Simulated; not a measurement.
# Ca3NP, PBE: a self-consistent calculation at fixed positions

Program: an electronic-structure code (development build), plane waves with its own PAW datasets. The cell matches entry 1527232 of the Crystallography Open Database, at 0.977 times its volume per atom.

## Input

Lengths are in Å, energies in eV and positions fractional. Keys for the starting density, mixing and convergence are left out.

```yaml
crystal:
  lattice:
    - [4.694139, 0.0, 0.0]
    - [0.0, 4.694139, 0.0]
    - [0.0, 0.0, 4.694139]
  atoms:
    - { symbol: Ca, position: [0.0, 0.5, 0.5] }
    - { symbol: Ca, position: [0.5, 0.0, 0.5] }
    - { symbol: Ca, position: [0.5, 0.5, 0.0] }
    - { symbol: "N", position: [0.5, 0.5, 0.5] }
    - { symbol: P, position: [0.0, 0.0, 0.0] }
kpoints:
  mp_grid: { grid: [4, 4, 4], shift: [0.5, 0.5, 0.5] }
magnetization:
  spin_polarized: false
scf:
  occupations: { method: fermi_dirac }
  lower_state_search: "off"
hamiltonian:
  pseudopotentials: { kind: paw }
  xc: pbe
basis:
  ecutwfc: 420
```

## Result

- Free energy: -6595.4216 eV per cell, -1319.0843 eV per atom (its zero depends on the PAW datasets)
- Energy extrapolated to zero smearing: -6595.4216 eV per cell
- Valence electrons: 40
- k-points at the start of the run: 4
- Spin: not polarised

Electrons near each atom are the smooth valence density's integral over a sphere (radii in Å: Ca 1.40, N 1.02, P 1.39). The spheres may overlap, only waves up to 11 Å⁻¹ are summed, and the values aren't ionic charges.

| Atom | Electrons |
|---|---|
| Ca 1 | 8.60 |
| Ca 2 | 8.60 |
| Ca 3 | 8.60 |
| N 4 | 4.85 |
| P 5 | 4.30 |

Long-wave Fourier components of the smooth valence density, as its integral over the cell times exp(-iG·r), in electrons:

| h k l | d, Å | Re | Im |
|---|---|---|---|
| 0 0 1 | 4.694 | -8.63 | 0.00 |
| 0 1 0 | 4.694 | -8.63 | 0.00 |
| 1 0 0 | 4.694 | -8.63 | 0.00 |
| 0 1 1 | 3.319 | 0.10 | 0.00 |
| 0 1 -1 | 3.319 | 0.10 | 0.00 |
| 1 0 1 | 3.319 | 0.10 | 0.00 |
| 1 0 -1 | 3.319 | 0.10 | 0.00 |
| 1 1 0 | 3.319 | 0.10 | 0.00 |
| 1 -1 0 | 3.319 | 0.10 | 0.00 |
| 1 1 1 | 2.710 | 13.6 | 0.00 |
| 1 1 -1 | 2.710 | 13.6 | 0.00 |
| 1 -1 1 | 2.710 | 13.6 | 0.00 |
| 1 -1 -1 | 2.710 | 13.6 | 0.00 |
| 0 0 2 | 2.347 | 16.8 | 0.00 |

This state isn't known to be the ground state.
